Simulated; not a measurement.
# H8Ge4, r2SCAN: a self-consistent calculation at fixed positions

Program: an electronic-structure code (development build), plane waves with its own PAW datasets. The cell is a known structure type with other elements put in, then strained and with its atoms displaced. It was generated, and needn't be a real material.

## Input

Lengths are in Å, energies in eV and positions fractional. Keys for the starting density, mixing and convergence are left out.

```yaml
crystal:
  lattice:
    - [5.304719, 0.1414, -0.054059]
    - [0.085461, 3.254017, -0.04528]
    - [-0.061824, -0.085679, 6.138299]
  atoms:
    - { symbol: H, position: [0.341352, 0.257744, 0.426526] }
    - { symbol: H, position: [0.141255, 0.753668, 0.930348] }
    - { symbol: H, position: [0.854257, 0.255512, 0.072757] }
    - { symbol: H, position: [0.637021, 0.738538, 0.570648] }
    - { symbol: Ge, position: [0.247117, 0.231825, 0.107804] }
    - { symbol: Ge, position: [0.266934, 0.741166, 0.607422] }
    - { symbol: Ge, position: [0.744649, 0.264951, 0.392597] }
    - { symbol: Ge, position: [0.771869, 0.726798, 0.888732] }
    - { symbol: H, position: [0.966925, 0.264022, 0.67792] }
    - { symbol: H, position: [0.519888, 0.756245, 0.17219] }
    - { symbol: H, position: [0.489958, 0.249804, 0.82508] }
    - { symbol: H, position: [0.027534, 0.749217, 0.32695] }
kpoints:
  mp_grid: { grid: [4, 6, 3], shift: [0.5, 0.5, 0.0] }
magnetization:
  spin_polarized: false
scf:
  occupations: { method: gaussian, width: 0.0135 }
  lower_state_search: "off"
hamiltonian:
  pseudopotentials: { kind: paw }
  xc: r2scan
basis:
  ecutwfc: 500
```

## Result

- Free energy: -17330.2660 eV per cell, -1444.1888 eV per atom (its zero depends on the PAW datasets)
- Energy extrapolated to zero smearing: -17330.2660 eV per cell
- Valence electrons: 64
- k-points at the start of the run: 36
- Spin: not polarised

Electrons near each atom are the smooth valence density's integral over a sphere (radii in Å: H 0.66, Ge 1.40). The spheres may overlap, only waves up to 11 Å⁻¹ are summed, and the values aren't ionic charges.

| Atom | Electrons |
|---|---|
| H 1 | 0.64 |
| H 2 | 0.64 |
| H 3 | 0.64 |
| H 4 | 0.65 |
| Ge 5 | 12.67 |
| Ge 6 | 12.67 |
| Ge 7 | 12.65 |
| Ge 8 | 12.69 |
| H 9 | 0.60 |
| H 10 | 0.60 |
| H 11 | 0.60 |
| H 12 | 0.60 |

Long-wave Fourier components of the smooth valence density, as its integral over the cell times exp(-iG·r), in electrons:

| h k l | d, Å | Re | Im |
|---|---|---|---|
| 0 0 1 | 6.136 | -0.18 | 0.20 |
| 1 0 0 | 5.298 | 0.19 | -0.02 |
| 1 0 -1 | 4.049 | 3.15 | -0.51 |
| 1 0 1 | 3.973 | 2.42 | 0.12 |
| 0 1 0 | 3.250 | -1.94 | -0.02 |
| 0 0 2 | 3.068 | 8.12 | 0.09 |
| 0 1 -1 | 2.905 | 23.4 | 1.20 |
| 0 1 1 | 2.840 | -21.1 | -1.55 |
| 1 1 0 | 2.837 | 0.12 | -2.42 |
| 1 -1 0 | 2.708 | -0.36 | -3.08 |
| 1 0 -2 | 2.677 | 33.1 | -2.22 |
| 2 0 0 | 2.649 | -33.3 | 3.28 |
| 1 0 2 | 2.633 | -32.8 | 1.30 |
| 1 1 -1 | 2.609 | -25.1 | -0.04 |

This state isn't known to be the ground state.
